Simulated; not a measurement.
# KSi2Au2, a composed functional: a self-consistent calculation at fixed positions

Program: an electronic-structure code (development build), plane waves with its own PAW datasets. The cell is a known structure type with other elements put in, then strained and with its atoms displaced. It was generated, and needn't be a real material.

## Input

Lengths are in Å, energies in eV and positions fractional. Keys for the starting density, mixing and convergence are left out.

```yaml
crystal:
  lattice:
    - [0.0991, 4.488703, 0.036549]
    - [4.409019, 0.0991, 0.018256]
    - [2.232633, 2.251007, -5.163388]
  atoms:
    - { symbol: K, position: [0.989825, 0.003913, 0.005167] }
    - { symbol: Si, position: [0.399433, 0.393915, 0.208856] }
    - { symbol: Si, position: [0.605287, 0.600315, 0.786576] }
    - { symbol: Au, position: [0.749633, 0.250409, 0.494762] }
    - { symbol: Au, position: [0.250459, 0.751329, 0.494903] }
kpoints:
  mp_grid: { grid: [3, 3, 2], shift: [0, 0, 0] }
magnetization:
  spin_polarized: false
scf:
  occupations: { method: fermi_dirac }
hamiltonian:
  pseudopotentials: { kind: paw }
  xc: { preset: r2scan0, exx: 0.109 }
basis:
  ecutwfc: 500
```

## Result

The hybrid ran on the mesh above. Its free energy and density were then corrected to a 4×5×4 mesh, by adding the change that an r2SCAN run showed between the two meshes.

- Free energy: -29144.8956 eV per cell, -5828.9791 eV per atom (its zero depends on the PAW datasets)
- Valence electrons: 55
- k-points at the start of the run: 10
- Spin: not polarised

Electrons near each atom are the smooth valence density's integral over a sphere (radii in Å: K 1.40, Si 1.40, Au 1.40). The spheres may overlap, only waves up to 11 Å⁻¹ are summed, and the values aren't ionic charges.

| Atom | Electrons |
|---|---|
| K 1 | 7.93 |
| Si 2 | 3.38 |
| Si 3 | 3.35 |
| Au 4 | 17.86 |
| Au 5 | 17.86 |

Long-wave Fourier components of the smooth valence density, as its integral over the cell times exp(-iG·r), in electrons:

| h k l | d, Å | Re | Im |
|---|---|---|---|
| 0 0 1 | 5.190 | -23.5 | -1.26 |
| 1 0 0 | 4.141 | 3.04 | 0.46 |
| 1 0 1 | 4.093 | 3.32 | 0.20 |
| 0 1 0 | 4.067 | 3.25 | -0.21 |
| 0 1 1 | 4.044 | 3.14 | -0.46 |
| 1 1 1 | 3.215 | -17.0 | -0.59 |
| 1 -1 0 | 3.075 | -16.6 | 0.25 |
| 1 0 -1 | 2.761 | 5.18 | 0.42 |
| 1 1 0 | 2.755 | 26.7 | 0.06 |
| 0 1 -1 | 2.732 | 5.01 | 0.04 |
| 1 0 2 | 2.718 | 5.01 | 0.00 |
| 1 1 2 | 2.712 | 26.2 | 1.16 |
| 0 1 2 | 2.711 | 5.11 | -0.37 |
| 1 -1 -1 | 2.652 | 25.6 | -0.05 |

This state isn't known to be the ground state.
